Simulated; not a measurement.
# Eu2Rb2O4, PBE: a self-consistent calculation at fixed positions

Program: an electronic-structure code (development build), plane waves with its own PAW datasets. The cell is strained, with displaced atoms. It was generated, and needn't be a real material.

## Input

Lengths are in Å, energies in eV and positions fractional. Keys for the starting density, mixing and convergence are left out.

```yaml
crystal:
  lattice:
    - [5.358187, 3.101771, 0.0052]
    - [-1.768403, 3.071184, 0.007642]
    - [1.783837, 1.048722, 6.415146]
  atoms:
    - { symbol: Eu, position: [0.997723, 0.516471, 0.501515] }
    - { symbol: Eu, position: [0.494174, 0.999051, 0.506007] }
    - { symbol: Rb, position: [0.999782, 0.990269, 0.99974] }
    - { symbol: Rb, position: [0.50785, 0.489657, 0.998341] }
    - { symbol: O, position: [0.278146, 0.517114, 0.665068] }
    - { symbol: O, position: [0.774208, 0.989597, 0.666002] }
    - { symbol: O, position: [0.224202, 0.989756, 0.338743] }
    - { symbol: O, position: [0.732562, 0.501992, 0.334463] }
kpoints:
  mp_grid: { grid: [3, 5, 3], shift: [0.0, 0.0, 0.5] }
magnetization:
  spin_polarized: false
scf:
  occupations: { method: fermi_dirac }
  lower_state_search: "off"
hamiltonian:
  pseudopotentials: { kind: paw }
  xc: pbe
basis:
  ecutwfc: 420
```

## Result

- Free energy: -26334.0109 eV per cell, -3291.7514 eV per atom (its zero depends on the PAW datasets)
- Energy extrapolated to zero smearing: -26333.2912 eV per cell
- Valence electrons: 76
- k-points at the start of the run: 23
- Spin: not polarised

Electrons near each atom are the smooth valence density's integral over a sphere (radii in Å: Eu 1.40, Rb 1.40, O 0.95). The spheres may overlap, only waves up to 11 Å⁻¹ are summed, and the values aren't ionic charges.

| Atom | Electrons |
|---|---|
| Eu 1 | 14.98 |
| Eu 2 | 14.96 |
| Rb 3 | 7.51 |
| Rb 4 | 7.51 |
| O 5 | 5.66 |
| O 6 | 5.66 |
| O 7 | 5.65 |
| O 8 | 5.64 |

Long-wave Fourier components of the smooth valence density, as its integral over the cell times exp(-iG·r), in electrons:

| h k l | d, Å | Re | Im |
|---|---|---|---|
| 0 0 1 | 6.413 | -26.5 | 0.84 |
| 1 0 0 | 5.891 | 0.18 | 0.12 |
| 1 0 1 | 5.210 | -0.01 | -0.04 |
| 1 0 -1 | 3.795 | -0.17 | 1.35 |
| 0 1 0 | 3.544 | 0.07 | 2.44 |
| 1 0 2 | 3.271 | 0.05 | 0.55 |
| 0 0 2 | 3.207 | 20.2 | -0.74 |
| 0 1 1 | 3.107 | -0.54 | -1.35 |
| 0 1 -1 | 3.096 | 0.27 | -2.04 |
| 2 0 1 | 3.057 | -6.61 | -1.05 |
| 1 1 0 | 3.038 | -7.71 | 0.72 |
| 1 -1 0 | 3.035 | -8.56 | -2.23 |
| 2 0 0 | 2.945 | 9.77 | 1.07 |
| 1 1 1 | 2.936 | 10.1 | -0.20 |

This state isn't known to be the ground state.
